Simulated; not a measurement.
# Mo6Sn2, PBE0: a self-consistent calculation at fixed positions

Program: an electronic-structure code (development build), plane waves with its own PAW datasets. The cell is strained, with displaced atoms. It was generated, and needn't be a real material.

## Input

Lengths are in Å, energies in eV and positions fractional. Keys for the starting density, mixing and convergence are left out.

```yaml
crystal:
  lattice:
    - [5.305087, 0.084773, -0.00853]
    - [0.084773, 5.128608, 0.000618]
    - [-0.00853, 0.000618, 5.205355]
  atoms:
    - { symbol: Mo, position: [0.272927, 0.014317, 0.494755] }
    - { symbol: Mo, position: [0.453553, 0.754961, 0.02442] }
    - { symbol: Mo, position: [0.787583, 0.051528, 0.496648] }
    - { symbol: Mo, position: [0.507271, 0.250134, 0.038539] }
    - { symbol: Mo, position: [0.991245, 0.490224, 0.762417] }
    - { symbol: Mo, position: [0.007997, 0.486181, 0.243147] }
    - { symbol: Sn, position: [0.99404, 0.012855, 0.983898] }
    - { symbol: Sn, position: [0.491434, 0.484577, 0.483536] }
kpoints:
  mp_grid: { grid: [2, 2, 2], shift: [0, 0, 0] }
magnetization:
  spin_polarized: false
scf:
  occupations: { method: gaussian, width: 0.013 }
hamiltonian:
  pseudopotentials: { kind: paw }
  xc: pbe0
basis:
  ecutwfc: 420
```

## Result

The hybrid ran on the mesh above. Its free energy and density were then corrected to a 4×4×4 mesh, by adding the change that a PBE run showed between the two meshes.

- Free energy: -41797.7931 eV per cell, -5224.7241 eV per atom (its zero depends on the PAW datasets)
- Valence electrons: 112
- k-points at the start of the run: 8
- Spin: not polarised

Electrons near each atom are the smooth valence density's integral over a sphere (radii in Å: Mo 1.40, Sn 1.40). The spheres may overlap, only waves up to 11 Å⁻¹ are summed, and the values aren't ionic charges.

| Atom | Electrons |
|---|---|
| Mo 1 | 12.64 |
| Mo 2 | 12.66 |
| Mo 3 | 12.69 |
| Mo 4 | 12.73 |
| Mo 5 | 12.65 |
| Mo 6 | 12.68 |
| Sn 7 | 12.62 |
| Sn 8 | 12.64 |

Long-wave Fourier components of the smooth valence density, as its integral over the cell times exp(-iG·r), in electrons:

| h k l | d, Å | Re | Im |
|---|---|---|---|
| 1 0 0 | 5.303 | 1.50 | -3.11 |
| 0 0 1 | 5.205 | 0.93 | -5.11 |
| 0 1 0 | 5.127 | -0.20 | -8.29 |
| 1 1 0 | 3.747 | 6.18 | -1.32 |
| 1 0 -1 | 3.721 | 2.99 | -6.81 |
| 1 0 1 | 3.709 | -0.05 | 4.38 |
| 0 1 1 | 3.653 | -1.14 | 5.43 |
| 0 1 -1 | 3.652 | 1.19 | 2.65 |
| 1 -1 0 | 3.627 | -4.08 | 1.57 |
| 1 1 -1 | 3.044 | -2.30 | -0.19 |
| 1 1 1 | 3.038 | 0.50 | -0.93 |
| 1 -1 -1 | 2.979 | -2.71 | 0.67 |
| 1 -1 1 | 2.973 | -2.64 | 1.50 |
| 2 0 0 | 2.651 | 27.7 | 9.41 |

This state isn't known to be the ground state.
